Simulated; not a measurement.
# O6CoSbCa2, revPBE0: a self-consistent calculation at fixed positions

Program: an electronic-structure code (development build), plane waves with its own PAW datasets. The cell is a known structure type with other elements put in, at an estimated volume. It was generated, and needn't be a real material.

## Input

Lengths are in Å, energies in eV and positions fractional. Keys for the starting density, mixing and convergence are left out.

```yaml
crystal:
  lattice:
    - [0.0, 5.673183, 0.0]
    - [5.673183, 0.0, 0.0]
    - [2.836591, 2.836591, -4.054473]
  atoms:
    - { symbol: O, position: [0.2282, 0.2897, 0.0] }
    - { symbol: O, position: [0.2897, 0.7718, 0.0] }
    - { symbol: O, position: [0.7718, 0.7103, 0.0] }
    - { symbol: O, position: [0.7103, 0.2282, 0.0] }
    - { symbol: Co, position: [0.0, 0.0, 0.0] }
    - { symbol: Sb, position: [0.5, 0.5, 0.0] }
    - { symbol: Ca, position: [0.75, 0.25, 0.5] }
    - { symbol: Ca, position: [0.25, 0.75, 0.5] }
    - { symbol: O, position: [0.2575, 0.2575, 0.485] }
    - { symbol: O, position: [0.7425, 0.7425, 0.515] }
kpoints:
  mp_grid: { grid: [2, 2, 3], shift: [0, 0, 0] }
magnetization:
  spin_polarized: false
scf:
  occupations: { method: fermi_dirac }
hamiltonian:
  pseudopotentials: { kind: paw }
  xc: revpbe0
basis:
  ecutwfc: 420
```

## Result

The hybrid ran on the mesh above. Its free energy and density were then corrected to a 4×4×5 mesh, by adding the change that a revPBE run showed between the two meshes.

- Free energy: -18672.6010 eV per cell, -1867.2601 eV per atom (its zero depends on the PAW datasets)
- Valence electrons: 88
- k-points at the start of the run: 8
- Spin: not polarised

Electrons near each atom are the smooth valence density's integral over a sphere (radii in Å: O 0.95, Co 1.39, Sb 1.40, Ca 1.40). The spheres may overlap, only waves up to 11 Å⁻¹ are summed, and the values aren't ionic charges.

| Atom | Electrons |
|---|---|
| O 1 | 5.74 |
| O 2 | 5.74 |
| O 3 | 5.74 |
| O 4 | 5.74 |
| Co 5 | 16.33 |
| Sb 6 | 14.10 |
| Ca 7 | 8.19 |
| Ca 8 | 8.19 |
| O 9 | 5.74 |
| O 10 | 5.74 |

Long-wave Fourier components of the smooth valence density, as its integral over the cell times exp(-iG·r), in electrons:

| h k l | d, Å | Re | Im |
|---|---|---|---|
| 0 1 0 | 4.649 | 1.43 | 0.00 |
| 0 1 1 | 4.649 | 1.43 | 0.00 |
| 1 0 0 | 4.649 | 1.43 | 0.00 |
| 1 0 1 | 4.649 | 1.43 | 0.00 |
| 0 0 1 | 4.054 | 21.3 | 0.00 |
| 1 1 1 | 4.011 | 20.5 | 0.00 |
| 1 -1 0 | 4.011 | 20.5 | 0.00 |
| 1 -1 1 | 2.852 | 21.6 | 0.00 |
| 1 -1 -1 | 2.852 | 21.6 | 0.00 |
| 1 1 0 | 2.852 | 21.6 | 0.00 |
| 1 1 2 | 2.852 | 21.6 | 0.00 |
| 0 2 1 | 2.837 | 23.5 | 0.00 |
| 2 0 1 | 2.837 | 23.5 | 0.00 |
| 0 1 2 | 2.440 | 3.95 | 0.00 |

This state isn't known to be the ground state.
